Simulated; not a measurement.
# GdPbAuH, r2SCAN +U with spin-orbit coupling: a self-consistent calculation at fixed positions

Program: an electronic-structure code (development build), plane waves with its own PAW datasets. The cell is a crystal's, with a point defect. It was generated, and needn't be a real material.

## Input

Lengths are in Å, energies in eV and positions fractional. Keys for the starting density, mixing and convergence are left out.

```yaml
crystal:
  lattice:
    - [-0.035253, 3.416115, 3.402193]
    - [3.431299, -0.041626, 3.408566]
    - [3.426115, 3.417304, -0.036443]
  atoms:
    - { symbol: Gd, position: [0.504756, 0.517318, 0.503016], spin: 7, spin_axis: [-0.00731, 0.70853, 0.70564] }
    - { symbol: Pb, position: [0.975506, 0.013472, 0.041342] }
    - { symbol: Au, position: [0.230986, 0.260791, 0.234422] }
    - { symbol: H, position: [0.671147, 0.777876, 0.840933] }
kpoints:
  mp_grid: { grid: [5, 5, 5], shift: [0.5, 0.5, 0.5] }
magnetization:
  noncollinear: true
  spin_orbit: true
scf:
  occupations: { method: fermi_dirac }
hamiltonian:
  pseudopotentials: { kind: paw_fr }
  xc: r2scan
  hubbard:
    projectors: all-electron-ortho-atomic
    sites: [{ species: Gd, l: f, u_eff: 5.0 }]
basis:
  ecutwfc: 500
```

## Result

- Free energy: -34370.3726 eV per cell, -8592.5931 eV per atom (its zero depends on the PAW datasets)
- Energy extrapolated to zero smearing: -34370.3410 eV per cell
- Valence electrons: 52
- k-points at the start of the run: 125
- Spin: spinor wavefunctions
- Total spin moment of the cell: about (-0.1, 5.2, 5.2) μB

Electrons near each atom are the smooth valence density's integral over a sphere (radii in Å: Gd 1.40, Pb 1.40, Au 1.40, H 0.66). The spheres may overlap, only waves up to 11 Å⁻¹ are summed, and the values aren't ionic charges. The spin moments are the program's own, under a smooth weight round each atom that overlaps its neighbours', so an atom can show some of a neighbour's spin and they needn't add up to the total.

| Atom | Electrons | Spin moment (x, y, z), μB |
|---|---|---|
| Gd 1 | 15.62 | -0.05, 4.82, 4.79 |
| Pb 2 | 12.16 | 0.00, 0.01, 0.01 |
| Au 3 | 18.02 | 0.00, -0.01, -0.01 |
| H 4 | 0.55 | 0.00, 0.04, 0.04 |

Eigenvalues of the Hubbard occupation matrices (spin and orbital together):

- Gd 1 4f: 0.00 0.00 0.00 0.00 0.00 0.00 0.01 1.00 1.00 1.00 1.00 1.00 1.00 1.00

Long-wave Fourier components of the smooth valence density, as the integral over the cell of the density times exp(-iG·r), in electrons:

| h k l | d, Å | Re | Im |
|---|---|---|---|
| 0 1 0 | 3.988 | -3.85 | -12.9 |
| 0 0 1 | 3.980 | -1.51 | -15.8 |
| 1 0 0 | 3.978 | -1.86 | -11.6 |
| 1 1 1 | 3.924 | -5.40 | 13.4 |
| 0 1 1 | 3.446 | 5.79 | -4.18 |
| 1 0 1 | 3.437 | 6.41 | -4.20 |
| 1 1 0 | 3.423 | 6.05 | -1.95 |
| 1 -1 0 | 2.448 | 23.9 | 4.18 |
| 0 1 -1 | 2.441 | 23.9 | -1.06 |
| 1 0 -1 | 2.439 | 23.4 | 2.96 |
| 1 1 2 | 2.419 | 22.8 | -2.11 |
| 1 2 1 | 2.418 | 23.4 | -3.22 |
| 2 1 1 | 2.410 | 23.4 | 0.86 |
| 1 -1 -1 | 2.086 | -3.08 | 8.78 |

This state isn't known to be the ground state.
